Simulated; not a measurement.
# Ru2BrCl3O4H8, BLYP: a self-consistent calculation at fixed positions

Program: an electronic-structure code (development build), plane waves with its own PAW datasets. The cell is a crystal's, with a point defect. It was generated, and needn't be a real material.

## Input

Lengths are in Å, energies in eV and positions fractional. Keys for the starting density, mixing and convergence are left out.

```yaml
crystal:
  lattice:
    - [3.734209, 4.290392, 0.16673]
    - [3.270811, -4.24574, 3.543637]
    - [4.363738, -4.478617, -3.73641]
  atoms:
    - { symbol: Ru, position: [0.017946, 0.992155, 3.3e-05] }
    - { symbol: Ru, position: [0.985153, 0.513572, 0.492762] }
    - { symbol: Br, position: [0.247434, 0.89906, 0.344608] }
    - { symbol: Cl, position: [0.240185, 0.413774, 0.83585] }
    - { symbol: Cl, position: [0.761281, 0.586533, 0.162545] }
    - { symbol: Cl, position: [0.756212, 0.09416, 0.660697] }
    - { symbol: O, position: [0.240111, 0.874706, 0.876383] }
    - { symbol: O, position: [0.233561, 0.376946, 0.384601] }
    - { symbol: O, position: [0.747132, 0.628156, 0.604183] }
    - { symbol: O, position: [0.761113, 0.111633, 0.12438] }
    - { symbol: H, position: [0.392286, 0.956587, 0.811184] }
    - { symbol: H, position: [0.382358, 0.455554, 0.31068] }
    - { symbol: H, position: [0.235131, 0.731669, 0.874548] }
    - { symbol: H, position: [0.232291, 0.221444, 0.392361] }
    - { symbol: H, position: [0.610998, 0.543418, 0.686696] }
    - { symbol: H, position: [0.602479, 0.040059, 0.180808] }
    - { symbol: H, position: [0.77669, 0.769717, 0.61739] }
    - { symbol: H, position: [0.77595, 0.281262, 0.122231] }
kpoints:
  mp_grid: { grid: [3, 3, 3], shift: [0.5, 0.0, 0.5] }
magnetization:
  spin_polarized: false
scf:
  occupations: { method: gaussian, width: 0.0156 }
  lower_state_search: "off"
hamiltonian:
  pseudopotentials: { kind: paw }
  xc: blyp
total_charge: 1
basis:
  ecutwfc: 420
```

## Result

- Free energy: -20244.4750 eV per cell, -1124.6931 eV per atom (its zero depends on the PAW datasets)
- Energy extrapolated to zero smearing: -20244.4734 eV per cell
- Valence electrons: 91
- k-points at the start of the run: 14
- Spin: not polarised

Electrons near each atom are the smooth valence density's integral over a sphere (radii in Å: Ru 1.40, Br 1.40, Cl 1.28, O 0.95, H 0.66). The spheres may overlap, only waves up to 11 Å⁻¹ are summed, and the values aren't ionic charges.

| Atom | Electrons |
|---|---|
| Ru 1 | 14.78 |
| Ru 2 | 14.86 |
| Br 3 | 6.07 |
| Cl 4 | 6.14 |
| Cl 5 | 6.15 |
| Cl 6 | 6.14 |
| O 7 | 6.06 |
| O 8 | 5.98 |
| O 9 | 6.05 |
| O 10 | 5.89 |
| H 11 | 0.99 |
| H 12 | 0.98 |
| H 13 | 1.17 |
| H 14 | 1.03 |
| H 15 | 1.04 |
| H 16 | 0.99 |
| H 17 | 1.10 |
| H 18 | 0.81 |

Long-wave Fourier components of the smooth valence density, as its integral over the cell times exp(-iG·r), in electrons:

| h k l | d, Å | Re | Im |
|---|---|---|---|
| 0 0 1 | 6.580 | -0.90 | -0.56 |
| 0 1 0 | 5.761 | -0.32 | 2.29 |
| 0 1 1 | 5.683 | 27.1 | 0.55 |
| 1 0 0 | 5.626 | 27.3 | 0.06 |
| 1 0 -1 | 4.329 | -1.04 | -1.85 |
| 1 -1 -1 | 4.320 | 18.7 | -0.51 |
| 1 -1 0 | 4.300 | -0.13 | -2.69 |
| 1 0 1 | 4.225 | 1.61 | -3.78 |
| 1 1 0 | 3.797 | -0.34 | -0.35 |
| 1 1 1 | 3.739 | 27.5 | 1.11 |
| 0 1 -1 | 3.640 | 29.0 | -1.42 |
| 0 1 2 | 3.581 | -0.57 | 0.30 |
| 0 0 2 | 3.290 | 14.6 | 0.52 |
| 0 2 1 | 3.177 | 0.47 | 2.46 |

This state isn't known to be the ground state.
